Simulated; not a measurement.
# Pd2CeGa3, PBE: a self-consistent calculation at fixed positions

Program: an electronic-structure code (development build), plane waves with its own PAW datasets. The cell is strained, with displaced atoms. It was generated, and needn't be a real material.

## Input

Lengths are in Å, energies in eV and positions fractional. Keys for the starting density, mixing and convergence are left out.

```yaml
crystal:
  lattice:
    - [5.477969, -0.017255, -0.014392]
    - [-2.753928, 4.8252, 0.015907]
    - [-0.011345, 0.007929, 4.369507]
  atoms:
    - { symbol: Pd, position: [0.340528, 0.662926, 0.981957] }
    - { symbol: Pd, position: [0.658323, 0.31867, 0.941958] }
    - { symbol: Ce, position: [0.015969, 0.016394, 0.999905] }
    - { symbol: Ga, position: [0.476654, 0.999921, 0.518812] }
    - { symbol: Ga, position: [0.533634, 0.534114, 0.517388] }
    - { symbol: Ga, position: [0.992893, 0.517729, 0.488343] }
kpoints:
  mp_grid: { grid: [4, 4, 4], shift: [0.0, 0.0, 0.5] }
magnetization:
  spin_polarized: false
scf:
  occupations: { method: fermi_dirac }
  lower_state_search: "off"
hamiltonian:
  pseudopotentials: { kind: paw }
  xc: pbe
basis:
  ecutwfc: 420
```

## Result

- Free energy: -31874.1858 eV per cell, -5312.3643 eV per atom (its zero depends on the PAW datasets)
- Energy extrapolated to zero smearing: -31874.0570 eV per cell
- Valence electrons: 87
- k-points at the start of the run: 32
- Spin: not polarised

Electrons near each atom are the smooth valence density's integral over a sphere (radii in Å: Pd 1.40, Ce 1.40, Ga 1.40). The spheres may overlap, only waves up to 11 Å⁻¹ are summed, and the values aren't ionic charges.

| Atom | Electrons |
|---|---|
| Pd 1 | 17.34 |
| Pd 2 | 17.40 |
| Ce 3 | 9.23 |
| Ga 4 | 12.14 |
| Ga 5 | 12.14 |
| Ga 6 | 12.10 |

Long-wave Fourier components of the smooth valence density, as its integral over the cell times exp(-iG·r), in electrons:

| h k l | d, Å | Re | Im |
|---|---|---|---|
| 0 1 0 | 4.816 | -17.0 | 1.97 |
| 1 -1 0 | 4.775 | -17.5 | -2.49 |
| 1 0 0 | 4.749 | -19.1 | 0.34 |
| 0 0 1 | 4.369 | 3.38 | 8.50 |
| 0 1 1 | 3.242 | 5.74 | -5.38 |
| 1 -1 -1 | 3.234 | 0.22 | 6.48 |
| 0 1 -1 | 3.230 | 0.33 | -1.80 |
| 1 0 -1 | 3.220 | 3.75 | 3.75 |
| 1 -1 1 | 3.213 | 5.24 | 1.73 |
| 1 0 1 | 3.211 | -1.34 | -8.15 |
| 1 -2 0 | 2.778 | 16.8 | -2.92 |
| 1 1 0 | 2.763 | 16.0 | -3.71 |
| 2 -1 0 | 2.739 | 16.6 | 1.09 |
| 0 2 0 | 2.408 | 15.2 | -6.81 |

This state isn't known to be the ground state.
